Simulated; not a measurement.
# Cs2Mg8Cr6, a composed functional: a self-consistent calculation at fixed positions

Program: an electronic-structure code (development build), plane waves with its own PAW datasets. The cell is a known structure type with other elements put in, then strained and with its atoms displaced. It was generated, and needn't be a real material.

## Input

Lengths are in Å, energies in eV and positions fractional. Keys for the starting density, mixing and convergence are left out.

```yaml
crystal:
  lattice:
    - [4.420976, 0.091195, 0.025249]
    - [2.060109, -7.145158, -0.029816]
    - [-0.071247, -0.072626, -12.504778]
  atoms:
    - { symbol: Cs, position: [0.829895, 0.335543, 0.73175] }
    - { symbol: Cs, position: [0.205997, 0.626658, 0.269361] }
    - { symbol: Mg, position: [0.243836, 0.630535, 0.940257] }
    - { symbol: Mg, position: [0.831831, 0.356648, 0.438373] }
    - { symbol: Mg, position: [0.771002, 0.378192, 0.048383] }
    - { symbol: Mg, position: [0.148456, 0.654731, 0.567503] }
    - { symbol: Mg, position: [0.599345, 0.923472, 0.892718] }
    - { symbol: Mg, position: [0.477486, 0.073647, 0.368824] }
    - { symbol: Mg, position: [0.435461, 0.050089, 0.135018] }
    - { symbol: Mg, position: [0.544142, 0.942958, 0.6102] }
    - { symbol: Cr, position: [0.405875, 0.262983, 0.963337] }
    - { symbol: Cr, position: [0.611976, 0.788485, 0.457476] }
    - { symbol: Cr, position: [0.645452, 0.727394, 0.055975] }
    - { symbol: Cr, position: [0.347793, 0.276604, 0.555776] }
    - { symbol: Cr, position: [0.032523, 0.805264, 0.750419] }
    - { symbol: Cr, position: [0.914274, 0.15316, 0.244923] }
kpoints:
  mp_grid: { grid: [4, 3, 2], shift: [0.0, 0.0, 0.0] }
magnetization:
  spin_polarized: false
scf:
  occupations: { method: gaussian, width: 0.0213 }
  lower_state_search: "off"
hamiltonian:
  pseudopotentials: { kind: paw }
  xc:
    exchange: { pbe: { weight: 1.0, kappa: 0.826, mu: 0.2044 } }
    correlation: lyp
basis:
  ecutwfc: 420
```

## Result

- Free energy: -46899.3295 eV per cell, -2931.2081 eV per atom (its zero depends on the PAW datasets)
- Energy extrapolated to zero smearing: -46899.3214 eV per cell
- Valence electrons: 182
- k-points at the start of the run: 14
- Spin: not polarised

Electrons near each atom are the smooth valence density's integral over a sphere (radii in Å: Cs 1.40, Mg 1.40, Cr 1.40). The spheres may overlap, only waves up to 11 Å⁻¹ are summed, and the values aren't ionic charges.

| Atom | Electrons |
|---|---|
| Cs 1 | 6.71 |
| Cs 2 | 6.71 |
| Mg 3 | 9.13 |
| Mg 4 | 9.02 |
| Mg 5 | 9.26 |
| Mg 6 | 9.12 |
| Mg 7 | 9.13 |
| Mg 8 | 9.23 |
| Mg 9 | 9.15 |
| Mg 10 | 9.32 |
| Cr 11 | 13.15 |
| Cr 12 | 13.22 |
| Cr 13 | 13.17 |
| Cr 14 | 13.14 |
| Cr 15 | 13.01 |
| Cr 16 | 13.01 |

Long-wave Fourier components of the smooth valence density, as its integral over the cell times exp(-iG·r), in electrons:

| h k l | d, Å | Re | Im |
|---|---|---|---|
| 0 0 1 | 12.504 | -0.98 | -1.66 |
| 0 1 0 | 7.186 | 11.1 | 1.51 |
| 0 1 1 | 6.261 | -21.4 | -4.33 |
| 0 0 2 | 6.252 | 31.5 | -4.42 |
| 0 1 -1 | 6.200 | 12.1 | 5.86 |
| 0 1 2 | 4.743 | -20.5 | 1.57 |
| 0 1 -2 | 4.690 | -19.2 | -0.85 |
| 1 0 0 | 4.273 | -26.8 | 6.98 |
| 1 1 0 | 4.175 | -25.0 | 9.85 |
| 0 0 3 | 4.168 | 5.93 | 5.08 |
| 1 0 -1 | 4.061 | -18.2 | -0.97 |
| 1 0 1 | 4.026 | 4.96 | 9.49 |
| 1 1 -1 | 3.968 | 31.7 | 0.03 |
| 1 1 1 | 3.951 | -16.1 | -2.03 |

This state isn't known to be the ground state.
